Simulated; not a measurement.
# Pt2Ge3, HSE06 with spin-orbit coupling: a self-consistent calculation at fixed positions

Program: an electronic-structure code (development build), plane waves with its own PAW datasets. The cell is a crystal's, with a point defect. It was generated, and needn't be a real material.

## Input

Lengths are in Å, energies in eV and positions fractional. Keys for the starting density, mixing and convergence are left out.

```yaml
crystal:
  lattice:
    - [6.292718, 0.058308, 0.184887]
    - [0.054375, 5.913571, -0.012553]
    - [0.086939, -0.00633, 2.882707]
  atoms:
    - { symbol: Pt, position: [0.968491, 0.000509, 0.970916] }
    - { symbol: Pt, position: [0.497891, 0.527035, 0.339754] }
    - { symbol: Ge, position: [0.589644, 0.142755, 0.099687] }
    - { symbol: Ge, position: [0.156088, 0.375909, 0.387856] }
    - { symbol: Ge, position: [0.877206, 0.693615, 0.498728] }
kpoints:
  mp_grid: { grid: [2, 2, 4], shift: [0, 0, 0] }
magnetization:
  noncollinear: true
  spin_orbit: true
scf:
  occupations: { method: gaussian, width: 0.0218 }
hamiltonian:
  pseudopotentials: { kind: paw_fr }
  xc: hse06
basis:
  ecutwfc: 420
```

## Result

The hybrid ran on the mesh above. Its free energy and density were then corrected to a 3×3×6 mesh, by adding the change that a PBE run showed between the two meshes.

- Free energy: -37959.0995 eV per cell, -7591.8199 eV per atom (its zero depends on the PAW datasets)
- Valence electrons: 78
- k-points at the start of the run: 12
- Spin: spinor wavefunctions, with every site's spin moment under 0.01 μB

Electrons near each atom are the smooth valence density's integral over a sphere (radii in Å: Pt 1.40, Ge 1.40). The spheres may overlap, only waves up to 11 Å⁻¹ are summed, and the values aren't ionic charges.

| Atom | Electrons |
|---|---|
| Pt 1 | 17.09 |
| Pt 2 | 17.05 |
| Ge 3 | 12.74 |
| Ge 4 | 12.95 |
| Ge 5 | 13.14 |

Long-wave Fourier components of the smooth valence density, as its integral over the cell times exp(-iG·r), in electrons:

| h k l | d, Å | Re | Im |
|---|---|---|---|
| 1 0 0 | 6.284 | 5.09 | 7.95 |
| 0 1 0 | 5.913 | -5.24 | -4.15 |
| 1 1 0 | 4.347 | 4.85 | 19.0 |
| 1 -1 0 | 4.266 | 23.3 | 2.34 |
| 2 0 0 | 3.142 | 22.5 | -3.34 |
| 0 2 0 | 2.956 | 11.7 | -9.41 |
| 0 0 1 | 2.879 | -4.27 | -18.6 |
| 2 1 0 | 2.796 | -16.9 | 2.60 |
| 2 -1 0 | 2.753 | 25.1 | 0.14 |
| 1 2 0 | 2.695 | 13.3 | 7.24 |
| 1 0 1 | 2.678 | -4.40 | 16.3 |
| 1 -2 0 | 2.656 | -18.9 | -15.3 |
| 0 1 -1 | 2.594 | 33.1 | -20.2 |
| 0 1 1 | 2.583 | 19.6 | 0.45 |

This state isn't known to be the ground state.
